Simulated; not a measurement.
# HSb, PBEsol: a self-consistent calculation at fixed positions

Program: an electronic-structure code (development build), plane waves with its own PAW datasets. The cell is a known structure type with other elements put in, at an estimated volume. It was generated, and needn't be a real material.

## Input

Lengths are in Å, energies in eV and positions fractional. Keys for the starting density, mixing and convergence are left out.

```yaml
crystal:
  lattice:
    - [0.0, 2.626453, 2.626453]
    - [2.626453, 0.0, 2.626453]
    - [2.626453, 2.626453, 0.0]
  atoms:
    - { symbol: H, position: [0.5, 0.5, 0.5] }
    - { symbol: Sb, position: [0.0, 0.0, 0.0] }
kpoints:
  mp_grid: { grid: [6, 6, 6], shift: [0.0, 0.0, 0.0] }
magnetization:
  spin_polarized: false
scf:
  occupations: { method: gaussian, width: 0.06 }
  lower_state_search: "off"
hamiltonian:
  pseudopotentials: { kind: paw }
  xc: pbesol
basis:
  ecutwfc: 420
```

## Result

- Free energy: -6422.1175 eV per cell, -3211.0588 eV per atom (its zero depends on the PAW datasets)
- Energy extrapolated to zero smearing: -6422.1168 eV per cell
- Valence electrons: 16
- k-points at the start of the run: 16
- Spin: not polarised

Electrons near each atom are the smooth valence density's integral over a sphere (radii in Å: H 0.66, Sb 1.40). The spheres may overlap, only waves up to 11 Å⁻¹ are summed, and the values aren't ionic charges.

| Atom | Electrons |
|---|---|
| H 1 | 0.49 |
| Sb 2 | 12.79 |

Long-wave Fourier components of the smooth valence density, as its integral over the cell times exp(-iG·r), in electrons:

| h k l | d, Å | Re | Im |
|---|---|---|---|
| 1 1 1 | 3.033 | 8.22 | 0.00 |
| 0 0 1 | 3.033 | 8.22 | 0.00 |
| 0 1 0 | 3.033 | 8.22 | 0.00 |
| 1 0 0 | 3.033 | 8.22 | 0.00 |
| 0 1 1 | 2.627 | 8.36 | 0.00 |
| 1 0 1 | 2.627 | 8.36 | 0.00 |
| 1 1 0 | 2.627 | 8.36 | 0.00 |
| 1 1 2 | 1.857 | 5.67 | 0.00 |
| 1 -1 0 | 1.857 | 5.67 | 0.00 |
| 0 1 -1 | 1.857 | 5.67 | 0.00 |
| 1 0 -1 | 1.857 | 5.67 | 0.00 |
| 1 2 1 | 1.857 | 5.67 | 0.00 |
| 2 1 1 | 1.857 | 5.67 | 0.00 |
| 1 -1 1 | 1.584 | 4.10 | 0.00 |

This state isn't known to be the ground state.
